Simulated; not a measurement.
# Sm3Pd3Tl3, a composed functional: a self-consistent calculation at fixed positions

Program: an electronic-structure code (development build), plane waves with its own PAW datasets. The cell matches entry 1523611 of the Crystallography Open Database, at 1.006 times its volume per atom.

## Input

Lengths are in Å, energies in eV and positions fractional. Keys for the starting density, mixing and convergence are left out.

```yaml
crystal:
  lattice:
    - [7.80153603, 0.0, 0.0]
    - [-3.90076801, 6.75632857, 0.0]
    - [0.0, 0.0, 3.84917188]
  atoms:
    - { symbol: Sm, position: [0.585, 0.0, 0.5] }
    - { symbol: Sm, position: [0.415, 0.415, 0.5] }
    - { symbol: Sm, position: [0.0, 0.585, 0.5] }
    - { symbol: Pd, position: [0.0, 0.0, 0.5] }
    - { symbol: Tl, position: [0.245, 0.0, 0.0] }
    - { symbol: Tl, position: [0.755, 0.755, 0.0] }
    - { symbol: Tl, position: [0.0, 0.245, 0.0] }
    - { symbol: Pd, position: [0.3333, 0.6667, 0.0] }
    - { symbol: Pd, position: [0.6667, 0.3333, 0.0] }
kpoints:
  mp_grid: { grid: [3, 3, 5], shift: [0.0, 0.0, 0.5] }
magnetization:
  spin_polarized: false
scf:
  occupations: { method: cold, width: 0.0575 }
  lower_state_search: "off"
hamiltonian:
  pseudopotentials: { kind: paw }
  xc:
    exchange: { pbe: { weight: 1.0, kappa: 1.181, mu: 0.2635 } }
    correlation: pbe
basis:
  ecutwfc: 420
```

## Result

- Free energy: -80523.3846 eV per cell, -8947.0427 eV per atom (its zero depends on the PAW datasets)
- Energy extrapolated to zero smearing: -80523.3975 eV per cell
- Valence electrons: 141
- k-points at the start of the run: 12
- Spin: not polarised

Electrons near each atom are the smooth valence density's integral over a sphere (radii in Å: Sm 1.40, Pd 1.40, Tl 1.40). The spheres may overlap, only waves up to 11 Å⁻¹ are summed, and the values aren't ionic charges.

| Atom | Electrons |
|---|---|
| Sm 1 | 13.72 |
| Sm 2 | 13.72 |
| Sm 3 | 13.72 |
| Pd 4 | 17.50 |
| Tl 5 | 11.47 |
| Tl 6 | 11.47 |
| Tl 7 | 11.47 |
| Pd 8 | 17.32 |
| Pd 9 | 17.32 |

Long-wave Fourier components of the smooth valence density, as its integral over the cell times exp(-iG·r), in electrons:

| h k l | d, Å | Re | Im |
|---|---|---|---|
| 0 1 0 | 6.756 | 2.03 | 0.00 |
| 1 0 0 | 6.756 | 2.03 | 0.00 |
| 1 -1 0 | 6.756 | 2.01 | 0.00 |
| 1 1 0 | 3.901 | 20.0 | 3.37 |
| 1 -2 0 | 3.901 | 20.0 | 3.37 |
| 2 -1 0 | 3.901 | 20.0 | -3.37 |
| 0 0 1 | 3.849 | 7.89 | 0.00 |
| 0 2 0 | 3.378 | 11.2 | 0.00 |
| 2 0 0 | 3.378 | 11.2 | 0.00 |
| 2 -2 0 | 3.378 | 11.2 | 0.00 |
| 0 1 1 | 3.345 | -10.3 | 0.00 |
| 0 1 -1 | 3.345 | -10.3 | 0.00 |
| 1 0 1 | 3.345 | -10.3 | 0.00 |
| 1 0 -1 | 3.345 | -10.3 | 0.00 |

A later search on this cell and these settings reached a state 26 meV per atom lower, so the state above isn't the ground state.
